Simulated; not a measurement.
# P2Pd2Sr, PBE: a self-consistent calculation at fixed positions

Program: an electronic-structure code (development build), plane waves with its own PAW datasets. The cell matches entry 1538576 of the Crystallography Open Database, at 1.017 times its volume per atom.

## Input

Lengths are in Å, energies in eV and positions fractional. Keys for the starting density, mixing and convergence are left out.

```yaml
crystal:
  lattice:
    - [0.0, 4.264692, 0.0]
    - [4.264692, 0.0, 0.0]
    - [2.132346, 2.132346, -4.886647]
  atoms:
    - { symbol: P, position: [0.386, 0.386, 0.228] }
    - { symbol: P, position: [0.614, 0.614, 0.772] }
    - { symbol: Pd, position: [0.75, 0.25, 0.5] }
    - { symbol: Pd, position: [0.25, 0.75, 0.5] }
    - { symbol: Sr, position: [0.0, 0.0, 0.0] }
kpoints:
  mp_grid: { grid: [5, 5, 4], shift: [0.0, 0.0, 0.0] }
magnetization:
  spin_polarized: false
scf:
  occupations: { method: gaussian, width: 0.0494 }
  lower_state_search: "off"
hamiltonian:
  pseudopotentials: { kind: paw }
  xc: pbe
basis:
  ecutwfc: 420
```

## Result

- Free energy: -19005.4562 eV per cell, -3801.0912 eV per atom (its zero depends on the PAW datasets)
- Energy extrapolated to zero smearing: -19005.4543 eV per cell
- Valence electrons: 56
- k-points at the start of the run: 33
- Spin: not polarised

Electrons near each atom are the smooth valence density's integral over a sphere (radii in Å: P 1.39, Pd 1.40, Sr 1.40). The spheres may overlap, only waves up to 11 Å⁻¹ are summed, and the values aren't ionic charges.

| Atom | Electrons |
|---|---|
| P 1 | 4.78 |
| P 2 | 4.78 |
| Pd 3 | 17.42 |
| Pd 4 | 17.42 |
| Sr 5 | 8.12 |

Long-wave Fourier components of the smooth valence density, as its integral over the cell times exp(-iG·r), in electrons:

| h k l | d, Å | Re | Im |
|---|---|---|---|
| 0 0 1 | 4.887 | -22.2 | 0.00 |
| 0 1 0 | 3.909 | 1.93 | 0.00 |
| 0 1 1 | 3.909 | 1.94 | 0.00 |
| 1 0 0 | 3.909 | 1.93 | 0.00 |
| 1 0 1 | 3.909 | 1.94 | 0.00 |
| 1 1 1 | 3.016 | -15.3 | 0.00 |
| 1 -1 0 | 3.016 | -15.3 | 0.00 |
| 0 1 2 | 2.589 | 5.04 | 0.00 |
| 0 1 -1 | 2.589 | 5.03 | 0.00 |
| 1 0 2 | 2.589 | 5.04 | 0.00 |
| 1 0 -1 | 2.589 | 5.03 | 0.00 |
| 1 1 0 | 2.566 | 24.3 | 0.00 |
| 1 1 2 | 2.566 | 24.3 | 0.00 |
| 1 -1 1 | 2.566 | 24.3 | 0.00 |

This state isn't known to be the ground state.
